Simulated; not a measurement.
# B4As8, PBE with spin-orbit coupling: a self-consistent calculation at fixed positions

Program: an electronic-structure code (development build), plane waves with its own PAW datasets. The cell is a known structure type with other elements put in, then strained and with its atoms displaced. It was generated, and needn't be a real material.

## Input

Lengths are in Å, energies in eV and positions fractional. Keys for the starting density, mixing and convergence are left out.

```yaml
crystal:
  lattice:
    - [5.798372, -0.042902, 0.046701]
    - [-0.042902, 5.842129, -0.143425]
    - [0.046701, -0.143425, 5.741297]
  atoms:
    - { symbol: B, position: [0.994868, 0.994118, 0.006262] }
    - { symbol: B, position: [0.48353, 0.008934, 0.505254] }
    - { symbol: B, position: [0.493945, 0.498318, 0.982512] }
    - { symbol: B, position: [0.988503, 0.451258, 0.500459] }
    - { symbol: As, position: [0.379935, 0.397704, 0.381982] }
    - { symbol: As, position: [0.120917, 0.629781, 0.900282] }
    - { symbol: As, position: [0.887793, 0.113029, 0.629141] }
    - { symbol: As, position: [0.638321, 0.918322, 0.075638] }
    - { symbol: As, position: [0.615638, 0.603757, 0.612596] }
    - { symbol: As, position: [0.905638, 0.388893, 0.098335] }
    - { symbol: As, position: [0.1017, 0.891856, 0.407873] }
    - { symbol: As, position: [0.385745, 0.153727, 0.882118] }
kpoints:
  mp_grid: { grid: [3, 3, 3], shift: [0.0, 0.5, 0.5] }
magnetization:
  noncollinear: true
  spin_orbit: true
scf:
  occupations: { method: gaussian, width: 0.0363 }
hamiltonian:
  pseudopotentials: { kind: paw_fr }
  xc: pbe
basis:
  ecutwfc: 420
```

## Result

- Free energy: -39463.6842 eV per cell, -3288.6404 eV per atom (its zero depends on the PAW datasets)
- Energy extrapolated to zero smearing: -39463.6811 eV per cell
- Valence electrons: 132
- k-points at the start of the run: 14
- Spin: spinor wavefunctions, with every site's spin moment under 0.01 μB

Electrons near each atom are the smooth valence density's integral over a sphere (radii in Å: B 1.15, As 1.40). The spheres may overlap, only waves up to 11 Å⁻¹ are summed, and the values aren't ionic charges.

| Atom | Electrons |
|---|---|
| B 1 | 2.54 |
| B 2 | 2.33 |
| B 3 | 2.49 |
| B 4 | 2.44 |
| As 5 | 14.14 |
| As 6 | 14.19 |
| As 7 | 14.32 |
| As 8 | 14.08 |
| As 9 | 14.16 |
| As 10 | 14.17 |
| As 11 | 14.18 |
| As 12 | 14.17 |

Long-wave Fourier components of the smooth valence density, as its integral over the cell times exp(-iG·r), in electrons:

| h k l | d, Å | Re | Im |
|---|---|---|---|
| 0 1 0 | 5.836 | -0.82 | -4.25 |
| 1 0 0 | 5.797 | 3.21 | 0.01 |
| 0 0 1 | 5.736 | 2.98 | 5.20 |
| 0 1 -1 | 4.196 | 0.34 | -3.51 |
| 1 -1 0 | 4.142 | 3.97 | 1.30 |
| 1 0 1 | 4.110 | -1.52 | -0.33 |
| 1 1 0 | 4.084 | 2.33 | 7.32 |
| 1 0 -1 | 4.046 | 2.48 | 3.84 |
| 0 1 1 | 3.994 | 0.31 | 0.18 |
| 1 -1 1 | 3.434 | -30.8 | 4.21 |
| 1 1 -1 | 3.365 | -34.2 | 4.89 |
| 1 1 1 | 3.291 | -30.1 | 7.55 |
| 1 -1 -1 | 3.287 | -32.2 | 1.76 |
| 0 2 0 | 2.918 | 16.4 | -0.41 |

This state isn't known to be the ground state.
